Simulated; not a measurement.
# La2Sn2P2, r2SCAN: a self-consistent calculation at fixed positions

Program: an electronic-structure code (development build), plane waves with its own PAW datasets. The cell is a known structure type with other elements put in, then strained and with its atoms displaced. It was generated, and needn't be a real material.

## Input

Lengths are in Å, energies in eV and positions fractional. Keys for the starting density, mixing and convergence are left out.

```yaml
crystal:
  lattice:
    - [4.089029, -0.012275, -0.025173]
    - [-0.012275, 4.079073, -0.00638]
    - [-0.051452, -0.013041, 8.274226]
  atoms:
    - { symbol: La, position: [0.250772, 0.28571, 0.667417] }
    - { symbol: La, position: [0.757816, 0.743918, 0.318531] }
    - { symbol: Sn, position: [0.246673, 0.257668, 0.067551] }
    - { symbol: Sn, position: [0.732936, 0.73967, 0.95318] }
    - { symbol: P, position: [0.25766, 0.225652, 0.33553] }
    - { symbol: P, position: [0.748288, 0.765853, 0.659578] }
kpoints:
  mp_grid: { grid: [5, 5, 2], shift: [0.5, 0.0, 0.5] }
magnetization:
  spin_polarized: false
scf:
  occupations: { method: fermi_dirac }
  lower_state_search: "off"
hamiltonian:
  pseudopotentials: { kind: paw }
  xc: r2scan
basis:
  ecutwfc: 500
```

## Result

- Free energy: -26129.7598 eV per cell, -4354.9600 eV per atom (its zero depends on the PAW datasets)
- Energy extrapolated to zero smearing: -26129.7063 eV per cell
- Valence electrons: 60
- k-points at the start of the run: 25
- Spin: not polarised

Electrons near each atom are the smooth valence density's integral over a sphere (radii in Å: La 1.40, Sn 1.40, P 1.39). The spheres may overlap, only waves up to 11 Å⁻¹ are summed, and the values aren't ionic charges.

| Atom | Electrons |
|---|---|
| La 1 | 8.33 |
| La 2 | 8.37 |
| Sn 3 | 12.55 |
| Sn 4 | 12.42 |
| P 5 | 5.02 |
| P 6 | 4.82 |

Long-wave Fourier components of the smooth valence density, as its integral over the cell times exp(-iG·r), in electrons:

| h k l | d, Å | Re | Im |
|---|---|---|---|
| 0 0 1 | 8.274 | 10.7 | -2.02 |
| 0 0 2 | 4.137 | 5.43 | -2.76 |
| 1 0 0 | 4.089 | -0.78 | -0.06 |
| 0 1 0 | 4.079 | -1.98 | 0.17 |
| 1 0 -1 | 3.684 | 0.71 | 1.30 |
| 0 1 -1 | 3.663 | 0.94 | 1.68 |
| 0 1 1 | 3.654 | -2.27 | -0.26 |
| 1 0 1 | 3.648 | -2.32 | 0.18 |
| 1 0 -2 | 2.926 | 12.7 | 1.36 |
| 0 1 -2 | 2.909 | 12.8 | 0.13 |
| 0 1 2 | 2.900 | -13.5 | 1.54 |
| 1 -1 0 | 2.897 | 26.5 | 1.21 |
| 1 0 2 | 2.890 | -13.8 | 0.37 |
| 1 1 0 | 2.879 | -26.2 | -0.29 |

This state isn't known to be the ground state.
